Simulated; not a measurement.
# Pd4Ce2In2, a composed functional: a self-consistent calculation at fixed positions

Program: an electronic-structure code (development build), plane waves with its own PAW datasets. The cell is strained, with displaced atoms. It was generated, and needn't be a real material.

## Input

Lengths are in Å, energies in eV and positions fractional. Keys for the starting density, mixing and convergence are left out.

```yaml
crystal:
  lattice:
    - [2.209826, 3.987058, 0.035699]
    - [-2.220684, 3.993328, -0.085872]
    - [0.241647, -0.057579, 9.787197]
  atoms:
    - { symbol: Pd, position: [0.338687, 0.266167, 0.592964] }
    - { symbol: Pd, position: [0.701233, 0.623657, 0.093126] }
    - { symbol: Pd, position: [0.238521, 0.386177, 0.921188] }
    - { symbol: Pd, position: [0.673536, 0.683224, 0.450037] }
    - { symbol: Ce, position: [0.347154, 0.368936, 0.227264] }
    - { symbol: Ce, position: [0.695221, 0.592491, 0.769176] }
    - { symbol: In, position: [0.029532, 0.961349, 0.002237] }
    - { symbol: In, position: [0.989681, 0.015715, 0.502793] }
kpoints:
  mp_grid: { grid: [5, 5, 2], shift: [0.0, 0.0, 0.5] }
magnetization:
  spin_polarized: false
scf:
  occupations: { method: fermi_dirac }
  lower_state_search: "off"
hamiltonian:
  pseudopotentials: { kind: paw }
  xc: { exchange: { rpw86: 0.15, slater: 0.85 }, correlation: pbe }
basis:
  ecutwfc: 420
```

## Result

- Free energy: -50940.4830 eV per cell, -6367.5604 eV per atom (its zero depends on the PAW datasets)
- Energy extrapolated to zero smearing: -50940.2223 eV per cell
- Valence electrons: 122
- k-points at the start of the run: 25
- Spin: not polarised

Electrons near each atom are the smooth valence density's integral over a sphere (radii in Å: Pd 1.40, Ce 1.40, In 1.40). The spheres may overlap, only waves up to 11 Å⁻¹ are summed, and the values aren't ionic charges.

| Atom | Electrons |
|---|---|
| Pd 1 | 17.34 |
| Pd 2 | 17.43 |
| Pd 3 | 17.54 |
| Pd 4 | 17.33 |
| Ce 5 | 9.28 |
| Ce 6 | 9.32 |
| In 7 | 11.80 |
| In 8 | 11.68 |

Long-wave Fourier components of the smooth valence density, as its integral over the cell times exp(-iG·r), in electrons:

| h k l | d, Å | Re | Im |
|---|---|---|---|
| 0 0 1 | 9.776 | 1.60 | 2.93 |
| 0 0 2 | 4.888 | 37.5 | -7.35 |
| 1 1 0 | 3.990 | -20.3 | -4.76 |
| 0 1 0 | 3.874 | -19.1 | -0.37 |
| 1 0 0 | 3.867 | -4.55 | -0.37 |
| 1 1 -1 | 3.710 | 10.0 | 7.04 |
| 1 1 1 | 3.679 | -4.04 | -2.07 |
| 0 1 -1 | 3.667 | -24.7 | 1.86 |
| 1 0 1 | 3.646 | 21.0 | -2.99 |
| 1 0 -1 | 3.548 | -4.39 | -7.10 |
| 0 1 1 | 3.540 | 0.99 | 2.77 |
| 0 0 3 | 3.259 | -10.3 | 2.26 |
| 0 1 -2 | 3.115 | 14.3 | 7.07 |
| 1 1 -2 | 3.109 | 3.33 | -5.77 |

This state isn't known to be the ground state.
